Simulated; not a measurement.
# VCl3Eu, HSE06: a self-consistent calculation at fixed positions

Program: an electronic-structure code (development build), plane waves with its own PAW datasets. The cell is a known structure type with other elements put in, at an estimated volume. It was generated, and needn't be a real material.

## Input

Lengths are in Å, energies in eV and positions fractional. Keys for the starting density, mixing and convergence are left out.

```yaml
crystal:
  lattice:
    - [4.72561, 0.0, 0.0]
    - [0.0, 4.72561, 0.0]
    - [0.0, 0.0, 4.72561]
  atoms:
    - { symbol: V, position: [0.5, 0.5, 0.5] }
    - { symbol: Cl, position: [0.5, 0.5, 0.0] }
    - { symbol: Cl, position: [0.0, 0.5, 0.5] }
    - { symbol: Cl, position: [0.5, 0.0, 0.5] }
    - { symbol: Eu, position: [0.0, 0.0, 0.0] }
kpoints:
  mp_grid: { grid: [2, 2, 2], shift: [0, 0, 0] }
magnetization:
  spin_polarized: false
scf:
  occupations: { method: fermi_dirac }
hamiltonian:
  pseudopotentials: { kind: paw }
  xc: hse06
basis:
  ecutwfc: 420
```

## Result

The hybrid ran on the mesh above. Its free energy and density were then corrected to a 4×4×4 mesh, by adding the change that a PBE run showed between the two meshes.

- Free energy: -14916.2104 eV per cell, -2983.2421 eV per atom (its zero depends on the PAW datasets)
- Valence electrons: 51
- Spin: not polarised

Electrons near each atom are the smooth valence density's integral over a sphere (radii in Å: V 1.40, Cl 1.28, Eu 1.40). The spheres may overlap, only waves up to 11 Å⁻¹ are summed, and the values aren't ionic charges.

| Atom | Electrons |
|---|---|
| V 1 | 12.48 |
| Cl 2 | 6.36 |
| Cl 3 | 6.36 |
| Cl 4 | 6.36 |
| Eu 5 | 14.60 |

Long-wave Fourier components of the smooth valence density, as its integral over the cell times exp(-iG·r), in electrons:

| h k l | d, Å | Re | Im |
|---|---|---|---|
| 0 0 1 | 4.726 | -3.12 | 0.00 |
| 0 1 0 | 4.726 | -3.12 | 0.00 |
| 1 0 0 | 4.726 | -3.12 | 0.00 |
| 0 1 1 | 3.341 | 15.5 | 0.00 |
| 0 1 -1 | 3.341 | 15.5 | 0.00 |
| 1 0 1 | 3.341 | 15.5 | 0.00 |
| 1 0 -1 | 3.341 | 15.5 | 0.00 |
| 1 1 0 | 3.341 | 15.5 | 0.00 |
| 1 -1 0 | 3.341 | 15.5 | 0.00 |
| 1 1 1 | 2.728 | 10.1 | 0.00 |
| 1 1 -1 | 2.728 | 10.1 | 0.00 |
| 1 -1 1 | 2.728 | 10.1 | 0.00 |
| 1 -1 -1 | 2.728 | 10.1 | 0.00 |
| 0 0 2 | 2.363 | 21.2 | 0.00 |

A later search on this cell and these settings reached a lower state, so the state above isn't the ground state.
